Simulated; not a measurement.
# HgO2Dy2, PBE: a self-consistent calculation at fixed positions

Program: an electronic-structure code (development build), plane waves with its own PAW datasets. The cell is a known structure type with other elements put in, then strained and with its atoms displaced. It was generated, and needn't be a real material.

## Input

Lengths are in Å, energies in eV and positions fractional. Keys for the starting density, mixing and convergence are left out.

```yaml
crystal:
  lattice:
    - [-0.053475, 3.969992, 0.027685]
    - [3.759613, -0.053475, -0.028115]
    - [1.897508, 1.914497, -6.095422]
  atoms:
    - { symbol: Hg, position: [0.020804, 0.001908, 0.036417] }
    - { symbol: O, position: [0.257936, 0.782447, 0.50605] }
    - { symbol: O, position: [0.787866, 0.255714, 0.460638] }
    - { symbol: Dy, position: [0.32132, 0.33639, 0.358345] }
    - { symbol: Dy, position: [0.608452, 0.670886, 0.680856] }
kpoints:
  mp_grid: { grid: [5, 5, 3], shift: [0.0, 0.0, 0.5] }
magnetization:
  spin_polarized: false
scf:
  occupations: { method: fermi_dirac }
  lower_state_search: "off"
hamiltonian:
  pseudopotentials: { kind: paw }
  xc: pbe
basis:
  ecutwfc: 420
```

## Result

- Free energy: -36157.6077 eV per cell, -7231.5215 eV per atom (its zero depends on the PAW datasets)
- Energy extrapolated to zero smearing: -36156.9592 eV per cell
- Valence electrons: 72
- k-points at the start of the run: 38
- Spin: not polarised

Electrons near each atom are the smooth valence density's integral over a sphere (radii in Å: Hg 1.40, O 0.95, Dy 1.40). The spheres may overlap, only waves up to 11 Å⁻¹ are summed, and the values aren't ionic charges.

| Atom | Electrons |
|---|---|
| Hg 1 | 18.57 |
| O 2 | 5.84 |
| O 3 | 5.78 |
| Dy 4 | 18.53 |
| Dy 5 | 18.16 |

Long-wave Fourier components of the smooth valence density, as its integral over the cell times exp(-iG·r), in electrons:

| h k l | d, Å | Re | Im |
|---|---|---|---|
| 0 0 1 | 6.094 | -12.3 | -2.94 |
| 1 0 0 | 3.789 | -2.19 | -6.06 |
| 1 0 1 | 3.758 | 4.41 | -6.11 |
| 0 1 1 | 3.606 | -1.72 | -1.40 |
| 0 1 0 | 3.577 | 0.93 | 0.04 |
| 0 0 2 | 3.047 | 9.10 | -1.02 |
| 1 0 -1 | 2.859 | 32.9 | 9.88 |
| 1 0 2 | 2.820 | 31.9 | -7.28 |
| 0 1 2 | 2.779 | 36.7 | -11.4 |
| 1 -1 0 | 2.767 | 26.0 | 4.51 |
| 0 1 -1 | 2.739 | 35.4 | 4.73 |
| 1 1 1 | 2.692 | 25.2 | -1.07 |
| 1 -1 -1 | 2.539 | 9.82 | -3.06 |
| 1 -1 1 | 2.501 | 3.53 | -4.60 |

This state isn't known to be the ground state.
